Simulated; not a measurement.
# C2H4, a composed functional: a self-consistent calculation at fixed positions

Program: an electronic-structure code (development build), plane waves with its own PAW datasets. The system is an isolated atom, molecule or cluster in a periodic box.

## Input

Lengths are in Å, energies in eV and positions fractional. Keys for the starting density, mixing and convergence are left out.

```yaml
crystal:
  lattice:
    - [11.577456, 0.0, 0.0]
    - [0.0, 11.601791, 0.0]
    - [0.0, 0.0, 10.916482]
  atoms:
    - { symbol: C, position: [0.450265047, 0.506434851, 0.470307365] }
    - { symbol: C, position: [0.549256155, 0.493156907, 0.530918883] }
    - { symbol: H, position: [0.413696391, 0.593921194, 0.470556861] }
    - { symbol: H, position: [0.406932363, 0.433056762, 0.431571416] }
    - { symbol: H, position: [0.585311371, 0.406078806, 0.528752071] }
    - { symbol: H, position: [0.593067637, 0.560306953, 0.568428584] }
kpoints:
  mp_grid: { grid: [1, 1, 1], shift: [0, 0, 0] }
magnetization:
  spin_polarized: false
scf:
  occupations: { method: fermi_dirac }
hamiltonian:
  pseudopotentials: { kind: paw }
  xc:
    exchange: pbe
    correlation: pbe
    exx: [{ coeff: 0.223, omega: 0.953 }, { coeff: 0.093 }]
basis:
  ecutwfc: 420
```

## Result

- Free energy: -565.2076 eV per cell, -94.2013 eV per atom (its zero depends on the PAW datasets)
- Valence electrons: 12
- k-points at the start of the run: 1
- Spin: not polarised

Electrons near each atom are the smooth valence density's integral over a sphere (radii in Å: C 1.06, H 0.66). The spheres may overlap, only waves up to 11 Å⁻¹ are summed, and the values aren't ionic charges.

| Atom | Electrons |
|---|---|
| C 1 | 4.57 |
| C 2 | 4.65 |
| H 3 | 0.86 |
| H 4 | 0.89 |
| H 5 | 0.87 |
| H 6 | 0.97 |

Long-wave Fourier components of the smooth valence density, as its integral over the cell times exp(-iG·r), in electrons:

| h k l | d, Å | Re | Im |
|---|---|---|---|
| 0 1 0 | 11.602 | -11.1 | -0.05 |
| 1 0 0 | 11.578 | -10.6 | -0.02 |
| 0 0 1 | 10.916 | -11.2 | 0.03 |
| 1 1 0 | 8.195 | 10.1 | 0.05 |
| 1 -1 0 | 8.195 | 9.68 | -0.03 |
| 0 1 1 | 7.950 | 10.4 | 0.01 |
| 0 1 -1 | 7.950 | 10.4 | 0.07 |
| 1 0 1 | 7.942 | 8.94 | -0.01 |
| 1 0 -1 | 7.942 | 10.9 | 0.04 |
| 1 1 1 | 6.554 | -8.58 | -0.01 |
| 1 1 -1 | 6.554 | -10.4 | -0.08 |
| 1 -1 1 | 6.554 | -8.11 | 0.05 |
| 1 -1 -1 | 6.554 | -9.88 | 0.01 |
| 0 2 0 | 5.801 | 8.94 | 0.07 |

This state isn't known to be the ground state.
